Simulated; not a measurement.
# Zr3Cd2, PBE with spin-orbit coupling: a self-consistent calculation at fixed positions

Program: an electronic-structure code (development build), plane waves with its own PAW datasets. The cell matches entry 2106134 of the Crystallography Open Database, at 1.045 times its volume per atom.

## Input

Lengths are in Å, energies in eV and positions fractional. Keys for the starting density, mixing and convergence are left out.

```yaml
crystal:
  lattice:
    - [7.976243, 0.0, 0.0]
    - [0.0, 6.616426, 0.0]
    - [0.0, 0.0, 5.378383]
  atoms:
    - { symbol: Zr, position: [0.5, 0.0, 0.0] }
    - { symbol: Cd, position: [0.5, 0.5, 0.5] }
    - { symbol: Zr, position: [0.0, 0.0, 0.5] }
    - { symbol: Cd, position: [0.5, 0.0, 0.5] }
    - { symbol: Zr, position: [0.0, 0.0, 0.0] }
kpoints:
  mp_grid: { grid: [3, 3, 4], shift: [0.0, 0.0, 0.5] }
magnetization:
  noncollinear: true
  spin_orbit: true
scf:
  occupations: { method: fermi_dirac }
hamiltonian:
  pseudopotentials: { kind: paw_fr }
  xc: pbe
basis:
  ecutwfc: 420
```

## Result

- Free energy: -29057.8544 eV per cell, -5811.5709 eV per atom (its zero depends on the PAW datasets)
- Energy extrapolated to zero smearing: -29057.6556 eV per cell
- Valence electrons: 76
- k-points at the start of the run: 8
- Spin: spinor wavefunctions, with every site's spin moment under 0.01 μB

Electrons near each atom are the smooth valence density's integral over a sphere (radii in Å: Zr 1.40, Cd 1.40). The spheres may overlap, only waves up to 11 Å⁻¹ are summed, and the values aren't ionic charges.

| Atom | Electrons |
|---|---|
| Zr 1 | 9.81 |
| Cd 2 | 18.52 |
| Zr 3 | 10.02 |
| Cd 4 | 18.84 |
| Zr 5 | 10.01 |

Long-wave Fourier components of the smooth valence density, as its integral over the cell times exp(-iG·r), in electrons:

| h k l | d, Å | Re | Im |
|---|---|---|---|
| 1 0 0 | 7.976 | -26.8 | 0.00 |
| 0 1 0 | 6.616 | 30.3 | 0.00 |
| 0 0 1 | 5.378 | -25.7 | 0.00 |
| 1 1 0 | 5.092 | 9.09 | 0.00 |
| 1 -1 0 | 5.092 | 9.09 | 0.00 |
| 1 0 1 | 4.459 | 24.8 | 0.00 |
| 1 0 -1 | 4.459 | 24.8 | 0.00 |
| 0 1 1 | 4.173 | 7.82 | 0.00 |
| 0 1 -1 | 4.173 | 7.82 | 0.00 |
| 2 0 0 | 3.988 | 54.2 | 0.00 |
| 1 1 1 | 3.698 | -7.09 | 0.00 |
| 1 1 -1 | 3.698 | -7.09 | 0.00 |
| 1 -1 1 | 3.698 | -7.09 | 0.00 |
| 1 -1 -1 | 3.698 | -7.09 | 0.00 |

A later search on this cell and these settings reached a state 18 meV per atom lower, so the state above isn't the ground state.
